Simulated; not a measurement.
# Ba2CaWF6, r2SCAN0: a self-consistent calculation at fixed positions

Program: an electronic-structure code (development build), plane waves with its own PAW datasets. The cell is a known structure type with other elements put in, at an estimated volume. It was generated, and needn't be a real material.

## Input

Lengths are in Å, energies in eV and positions fractional. Keys for the starting density, mixing and convergence are left out.

```yaml
crystal:
  lattice:
    - [0.0, 4.387268, 4.387268]
    - [4.387268, 0.0, 4.387268]
    - [4.387268, 4.387268, 0.0]
  atoms:
    - { symbol: Ba, position: [0.25, 0.25, 0.25] }
    - { symbol: Ba, position: [0.75, 0.75, 0.75] }
    - { symbol: Ca, position: [0.0, 0.0, 0.0] }
    - { symbol: W, position: [0.5, 0.5, 0.5] }
    - { symbol: F, position: [0.72814, 0.27186, 0.27186] }
    - { symbol: F, position: [0.27186, 0.72814, 0.27186] }
    - { symbol: F, position: [0.27186, 0.72814, 0.72814] }
    - { symbol: F, position: [0.72814, 0.27186, 0.72814] }
    - { symbol: F, position: [0.27186, 0.27186, 0.72814] }
    - { symbol: F, position: [0.72814, 0.72814, 0.27186] }
kpoints:
  mp_grid: { grid: [2, 2, 2], shift: [0, 0, 0] }
magnetization:
  spin_polarized: false
scf:
  occupations: { method: fermi_dirac }
hamiltonian:
  pseudopotentials: { kind: paw }
  xc: r2scan0
basis:
  ecutwfc: 500
```

## Result

The hybrid ran on the mesh above. Its free energy and density were then corrected to a 4×4×4 mesh, by adding the change that an r2SCAN run showed between the two meshes.

- Free energy: -29004.2429 eV per cell, -2900.4243 eV per atom (its zero depends on the PAW datasets)
- Valence electrons: 86
- k-points at the start of the run: 3
- Spin: not polarised

Electrons near each atom are the smooth valence density's integral over a sphere (radii in Å: Ba 1.40, Ca 1.40, W 1.40, F 0.96). The spheres may overlap, only waves up to 11 Å⁻¹ are summed, and the values aren't ionic charges.

| Atom | Electrons |
|---|---|
| Ba 1 | 7.35 |
| Ba 2 | 7.35 |
| Ca 3 | 8.49 |
| W 4 | 13.27 |
| F 5 | 6.80 |
| F 6 | 6.80 |
| F 7 | 6.80 |
| F 8 | 6.80 |
| F 9 | 6.80 |
| F 10 | 6.80 |

Long-wave Fourier components of the smooth valence density, as its integral over the cell times exp(-iG·r), in electrons:

| h k l | d, Å | Re | Im |
|---|---|---|---|
| 0 0 1 | 5.066 | -8.63 | 0.00 |
| 0 1 0 | 5.066 | -8.63 | 0.00 |
| 1 0 0 | 5.066 | -8.63 | 0.00 |
| 1 1 1 | 5.066 | -8.63 | 0.00 |
| 0 1 1 | 4.387 | 19.1 | 0.00 |
| 1 0 1 | 4.387 | 19.1 | 0.00 |
| 1 1 0 | 4.387 | 19.1 | 0.00 |
| 0 1 -1 | 3.102 | 10.3 | 0.00 |
| 1 0 -1 | 3.102 | 10.3 | 0.00 |
| 1 1 2 | 3.102 | 10.3 | 0.00 |
| 1 2 1 | 3.102 | 10.3 | 0.00 |
| 1 -1 0 | 3.102 | 10.3 | 0.00 |
| 2 1 1 | 3.102 | 10.3 | 0.00 |
| 0 1 2 | 2.646 | -0.08 | 0.00 |

This state isn't known to be the ground state.
